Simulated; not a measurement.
# S4TaCdCu2, r2SCAN: a self-consistent calculation at fixed positions

Program: an electronic-structure code (development build), plane waves with its own PAW datasets. The cell is a known structure type with other elements put in, at an estimated volume. It was generated, and needn't be a real material.

## Input

Lengths are in Å, energies in eV and positions fractional. Keys for the starting density, mixing and convergence are left out.

```yaml
crystal:
  lattice:
    - [0.0, 5.49544, 0.0]
    - [5.49544, 0.0, 0.0]
    - [2.74772, 2.74772, -5.37133]
  atoms:
    - { symbol: S, position: [0.39975, 0.39975, 0.7247] }
    - { symbol: S, position: [0.60025, 0.12445, 0.2753] }
    - { symbol: S, position: [0.87555, 0.87555, 0.7247] }
    - { symbol: S, position: [0.12445, 0.60025, 0.2753] }
    - { symbol: Ta, position: [0.5, 0.5, 0.0] }
    - { symbol: Cd, position: [0.0, 0.0, 0.0] }
    - { symbol: Cu, position: [0.75, 0.25, 0.5] }
    - { symbol: Cu, position: [0.25, 0.75, 0.5] }
kpoints:
  mp_grid: { grid: [4, 4, 4], shift: [0.0, 0.0, 0.5] }
magnetization:
  spin_polarized: false
scf:
  occupations: { method: cold, width: 0.0748 }
  lower_state_search: "off"
hamiltonian:
  pseudopotentials: { kind: paw }
  xc: r2scan
basis:
  ecutwfc: 500
```

## Result

- Free energy: -35102.9887 eV per cell, -4387.8736 eV per atom (its zero depends on the PAW datasets)
- Energy extrapolated to zero smearing: -35102.9865 eV per cell
- Valence electrons: 95
- k-points at the start of the run: 11
- Spin: not polarised

Electrons near each atom are the smooth valence density's integral over a sphere (radii in Å: S 1.32, Ta 1.40, Cd 1.40, Cu 1.40). The spheres may overlap, only waves up to 11 Å⁻¹ are summed, and the values aren't ionic charges.

| Atom | Electrons |
|---|---|
| S 1 | 5.55 |
| S 2 | 5.55 |
| S 3 | 5.55 |
| S 4 | 5.55 |
| Ta 5 | 11.29 |
| Cd 6 | 18.81 |
| Cu 7 | 18.79 |
| Cu 8 | 18.79 |

Long-wave Fourier components of the smooth valence density, as its integral over the cell times exp(-iG·r), in electrons:

| h k l | d, Å | Re | Im |
|---|---|---|---|
| 0 0 1 | 5.371 | -10.1 | 0.00 |
| 0 1 0 | 4.893 | 6.30 | 0.00 |
| 0 1 1 | 4.893 | 6.30 | 0.00 |
| 1 0 0 | 4.893 | 6.30 | 0.00 |
| 1 0 1 | 4.893 | 6.30 | 0.00 |
| 1 1 1 | 3.886 | -8.20 | 0.00 |
| 1 -1 0 | 3.886 | -8.20 | 0.00 |
| 1 1 0 | 3.148 | 50.4 | 11.3 |
| 1 1 2 | 3.148 | 50.4 | -11.3 |
| 1 -1 1 | 3.148 | 50.4 | 11.3 |
| 1 -1 -1 | 3.148 | 50.4 | -11.3 |
| 0 1 2 | 3.000 | 7.66 | 0.00 |
| 0 1 -1 | 3.000 | 7.66 | 0.00 |
| 1 0 2 | 3.000 | 7.66 | 0.00 |

This state isn't known to be the ground state.
